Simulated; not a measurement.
# O8S2Hg2, r2SCAN: a self-consistent calculation at fixed positions

Program: an electronic-structure code (development build), plane waves with its own PAW datasets. The cell is strained, with displaced atoms. It was generated, and needn't be a real material.

## Input

Lengths are in Å, energies in eV and positions fractional. Keys for the starting density, mixing and convergence are left out.

```yaml
crystal:
  lattice:
    - [4.628366, 0.023108, -0.023264]
    - [0.023273, 4.843387, 0.108971]
    - [-0.031999, 0.148831, 6.436277]
  atoms:
    - { symbol: O, position: [0.717889, 0.035412, 0.004346] }
    - { symbol: O, position: [0.28598, 0.559349, 0.502973] }
    - { symbol: S, position: [0.674093, 0.744289, 0.991817] }
    - { symbol: S, position: [0.335087, 0.25101, 0.494796] }
    - { symbol: O, position: [0.80155, 0.608395, 0.176686] }
    - { symbol: O, position: [0.805249, 0.606103, 0.815817] }
    - { symbol: O, position: [0.176128, 0.107613, 0.680685] }
    - { symbol: O, position: [0.175866, 0.108299, 0.333566] }
    - { symbol: Hg, position: [0.178046, 0.24969, 0.993969] }
    - { symbol: Hg, position: [0.826148, 0.751058, 0.508823] }
    - { symbol: O, position: [0.372811, 0.674486, 0.004662] }
    - { symbol: O, position: [0.627497, 0.175729, 0.501354] }
kpoints:
  mp_grid: { grid: [4, 4, 3], shift: [0.0, 0.0, 0.0] }
magnetization:
  spin_polarized: false
scf:
  occupations: { method: fermi_dirac }
  lower_state_search: "off"
hamiltonian:
  pseudopotentials: { kind: paw }
  xc: r2scan
basis:
  ecutwfc: 500
```

## Result

- Free energy: -34007.6156 eV per cell, -2833.9680 eV per atom (its zero depends on the PAW datasets)
- Energy extrapolated to zero smearing: -34007.6156 eV per cell
- Valence electrons: 100
- k-points at the start of the run: 26
- Spin: not polarised

Electrons near each atom are the smooth valence density's integral over a sphere (radii in Å: O 0.95, S 1.32, Hg 1.40). The spheres may overlap, only waves up to 11 Å⁻¹ are summed, and the values aren't ionic charges.

| Atom | Electrons |
|---|---|
| O 1 | 6.02 |
| O 2 | 5.90 |
| S 3 | 10.77 |
| S 4 | 10.14 |
| O 5 | 6.03 |
| O 6 | 6.01 |
| O 7 | 5.90 |
| O 8 | 5.98 |
| Hg 9 | 18.42 |
| Hg 10 | 18.48 |
| O 11 | 6.03 |
| O 12 | 6.08 |

Long-wave Fourier components of the smooth valence density, as the integral over the cell of the density times exp(-iG·r), in electrons:

| h k l | d, Å | Re | Im |
|---|---|---|---|
| 0 0 1 | 6.431 | -0.38 | 1.90 |
| 0 1 0 | 4.839 | 0.13 | 0.75 |
| 1 0 0 | 4.628 | 9.27 | 0.46 |
| 0 1 1 | 3.955 | -2.38 | -11.5 |
| 0 1 -1 | 3.785 | -1.82 | -11.2 |
| 1 0 -1 | 3.775 | -0.60 | -10.7 |
| 1 0 1 | 3.738 | -0.93 | -8.89 |
| 1 1 0 | 3.362 | -29.8 | -2.21 |
| 1 -1 0 | 3.328 | 31.7 | -1.25 |
| 0 0 2 | 3.216 | 38.4 | -0.67 |
| 1 1 1 | 3.009 | -2.06 | -17.5 |
| 1 -1 -1 | 3.004 | -1.06 | 15.4 |
| 1 1 -1 | 2.950 | -2.28 | -14.8 |
| 1 -1 1 | 2.910 | -0.25 | 17.2 |

This state isn't known to be the ground state.
